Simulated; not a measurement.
# K, LDA: a self-consistent calculation at fixed positions

Program: an electronic-structure code (development build), plane waves with its own PAW datasets. The cell is a known structure type with other elements put in, at an estimated volume. It was generated, and needn't be a real material.

## Input

Lengths are in Å, energies in eV and positions fractional. Keys for the starting density, mixing and convergence are left out.

```yaml
crystal:
  lattice:
    - [0.0, 2.708177, 2.708177]
    - [2.708177, 0.0, 2.708177]
    - [2.708177, 2.708177, 0.0]
  atoms:
    - { symbol: K, position: [0.0, 0.0, 0.0] }
kpoints:
  mp_grid: { grid: [6, 6, 6], shift: [0.0, 0.0, 0.0] }
magnetization:
  spin_polarized: false
scf:
  occupations: { method: fermi_dirac }
  lower_state_search: "off"
hamiltonian:
  pseudopotentials: { kind: paw }
  xc: lda
basis:
  ecutwfc: 420
```

## Result

- Free energy: -1495.9702 eV per cell, -1495.9702 eV per atom (its zero depends on the PAW datasets)
- Energy extrapolated to zero smearing: -1495.9549 eV per cell
- Valence electrons: 9
- k-points at the start of the run: 16
- Spin: not polarised

Electrons near each atom are the smooth valence density's integral over a sphere (radii in Å: K 1.40). The spheres may overlap, only waves up to 11 Å⁻¹ are summed, and the values aren't ionic charges.

| Atom | Electrons |
|---|---|
| K 1 | 7.87 |

Long-wave Fourier components of the smooth valence density, as its integral over the cell times exp(-iG·r), in electrons:

| h k l | d, Å | Re | Im |
|---|---|---|---|
| 0 0 1 | 3.127 | 5.17 | 0.00 |
| 0 1 0 | 3.127 | 5.17 | 0.00 |
| 1 0 0 | 3.127 | 5.17 | 0.00 |
| 1 1 1 | 3.127 | 5.17 | 0.00 |
| 0 1 1 | 2.708 | 4.54 | 0.00 |
| 1 0 1 | 2.708 | 4.54 | 0.00 |
| 1 1 0 | 2.708 | 4.54 | 0.00 |
| 0 1 -1 | 1.915 | 2.70 | 0.00 |
| 1 0 -1 | 1.915 | 2.70 | 0.00 |
| 1 1 2 | 1.915 | 2.70 | 0.00 |
| 1 2 1 | 1.915 | 2.70 | 0.00 |
| 1 -1 0 | 1.915 | 2.70 | 0.00 |
| 2 1 1 | 1.915 | 2.70 | 0.00 |
| 0 1 2 | 1.633 | 1.82 | 0.00 |

This state isn't known to be the ground state.
